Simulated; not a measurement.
# O2N2H4, PBE: a self-consistent calculation at fixed positions

Program: an electronic-structure code (development build), plane waves with its own PAW datasets. The system is an isolated atom, molecule or cluster in a periodic box.

## Input

Lengths are in Å, energies in eV and positions fractional. Keys for the starting density, mixing and convergence are left out.

```yaml
crystal:
  lattice:
    - [14.367782, 0.0, 0.0]
    - [0.0, 13.467834, 0.0]
    - [0.0, 0.0, 13.515546]
  atoms:
    - { symbol: O, position: [0.505082533, 0.575623845, 0.520416893] }
    - { symbol: O, position: [0.507060538, 0.520975519, 0.598724297] }
    - { symbol: "N", position: [0.559315495, 0.440592552, 0.582922182] }
    - { symbol: "N", position: [0.42618673, 0.55528578, 0.47228755] }
    - { symbol: H, position: [0.530434957, 0.402697285, 0.526326992] }
    - { symbol: H, position: [0.622526285, 0.458712198, 0.569116937] }
    - { symbol: H, position: [0.377473715, 0.597302715, 0.507089603] }
    - { symbol: H, position: [0.428396126, 0.585997601, 0.401275703] }
kpoints:
  mp_grid: { grid: [1, 1, 1], shift: [0.0, 0.0, 0.0] }
magnetization:
  spin_polarized: false
scf:
  occupations: { method: fermi_dirac }
  lower_state_search: "off"
hamiltonian:
  pseudopotentials: { kind: paw }
  xc: pbe
total_charge: 1
basis:
  ecutwfc: 420
```

## Result

- Free energy: -1952.3207 eV per cell, -244.0401 eV per atom (its zero depends on the PAW datasets)
- Energy extrapolated to zero smearing: -1952.2511 eV per cell
- Valence electrons: 25
- k-points at the start of the run: 1
- Spin: not polarised

Electrons near each atom are the smooth valence density's integral over a sphere (radii in Å: O 0.95, N 1.02, H 0.66). The spheres may overlap, only waves up to 11 Å⁻¹ are summed, and the values aren't ionic charges.

| Atom | Electrons |
|---|---|
| O 1 | 6.12 |
| O 2 | 6.18 |
| N 3 | 5.66 |
| N 4 | 5.57 |
| H 5 | 0.97 |
| H 6 | 1.06 |
| H 7 | 0.95 |
| H 8 | 0.89 |

Long-wave Fourier components of the smooth valence density, as its integral over the cell times exp(-iG·r), in electrons:

| h k l | d, Å | Re | Im |
|---|---|---|---|
| 1 0 0 | 14.368 | -23.2 | -0.13 |
| 0 0 1 | 13.515 | -22.4 | 5.83 |
| 0 1 0 | 13.468 | -22.8 | 3.44 |
| 1 0 1 | 9.844 | 19.0 | -5.22 |
| 1 0 -1 | 9.844 | 22.6 | 5.98 |
| 1 1 0 | 9.826 | 23.1 | -3.18 |
| 1 -1 0 | 9.826 | 19.3 | 3.31 |
| 0 1 1 | 9.540 | 21.1 | -8.90 |
| 0 1 -1 | 9.540 | 19.6 | 2.11 |
| 1 1 1 | 7.948 | -19.6 | 8.35 |
| 1 1 -1 | 7.948 | -21.7 | -2.54 |
| 1 -1 1 | 7.948 | -14.9 | 1.64 |
| 1 -1 -1 | 7.948 | -19.4 | -8.62 |
| 2 0 0 | 7.184 | 18.5 | -0.03 |

This state isn't known to be the ground state.
